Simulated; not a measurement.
# CaGd5, a composed functional: a self-consistent calculation at fixed positions

Program: an electronic-structure code (development build), plane waves with its own PAW datasets. The cell is a known structure type with other elements put in, at an estimated volume. It was generated, and needn't be a real material.

## Input

Lengths are in Å, energies in eV and positions fractional. Keys for the starting density, mixing and convergence are left out.

```yaml
crystal:
  lattice:
    - [3.154648, 5.464008, 0.0]
    - [-3.154648, 5.464008, 0.0]
    - [0.0, 0.0, 5.177865]
  atoms:
    - { symbol: Ca, position: [0.0, 0.0, 0.0] }
    - { symbol: Gd, position: [0.5, 0.5, 0.5] }
    - { symbol: Gd, position: [0.5, 0.0, 0.5] }
    - { symbol: Gd, position: [0.0, 0.5, 0.5] }
    - { symbol: Gd, position: [0.3333, 0.3334, 0.0] }
    - { symbol: Gd, position: [0.6666, 0.6667, 0.0] }
kpoints:
  mp_grid: { grid: [4, 4, 4], shift: [0.0, 0.0, 0.5] }
magnetization:
  spin_polarized: false
scf:
  occupations: { method: fermi_dirac }
  lower_state_search: "off"
hamiltonian:
  pseudopotentials: { kind: paw }
  xc:
    exchange: { pbe: { weight: 1.0, kappa: 0.85, mu: 0.1089 } }
    correlation: pbe
basis:
  ecutwfc: 420
```

## Result

- Free energy: -47738.5979 eV per cell, -7956.4330 eV per atom (its zero depends on the PAW datasets)
- Energy extrapolated to zero smearing: -47736.8778 eV per cell
- Valence electrons: 100
- k-points at the start of the run: 14
- Spin: not polarised

Electrons near each atom are the smooth valence density's integral over a sphere (radii in Å: Ca 1.40, Gd 1.40). The spheres may overlap, only waves up to 11 Å⁻¹ are summed, and the values aren't ionic charges.

| Atom | Electrons |
|---|---|
| Ca 1 | 8.37 |
| Gd 2 | 16.08 |
| Gd 3 | 16.08 |
| Gd 4 | 16.08 |
| Gd 5 | 16.04 |
| Gd 6 | 16.04 |

Long-wave Fourier components of the smooth valence density, as its integral over the cell times exp(-iG·r), in electrons:

| h k l | d, Å | Re | Im |
|---|---|---|---|
| 0 1 0 | 5.464 | -21.8 | 0.00 |
| 1 0 0 | 5.464 | -21.8 | 0.00 |
| 1 1 0 | 5.464 | -21.8 | 0.00 |
| 0 0 1 | 5.178 | -6.80 | 0.00 |
| 0 1 1 | 3.758 | 6.62 | 0.00 |
| 0 1 -1 | 3.758 | 6.62 | 0.00 |
| 1 0 1 | 3.758 | 6.62 | 0.00 |
| 1 0 -1 | 3.758 | 6.62 | 0.00 |
| 1 1 1 | 3.758 | 6.63 | 0.00 |
| 1 1 -1 | 3.758 | 6.63 | 0.00 |
| 1 -1 0 | 3.155 | 17.0 | 0.01 |
| 1 2 0 | 3.155 | 17.0 | -0.01 |
| 2 1 0 | 3.155 | 17.0 | 0.01 |
| 0 2 0 | 2.732 | 24.4 | 0.01 |

This state isn't known to be the ground state.
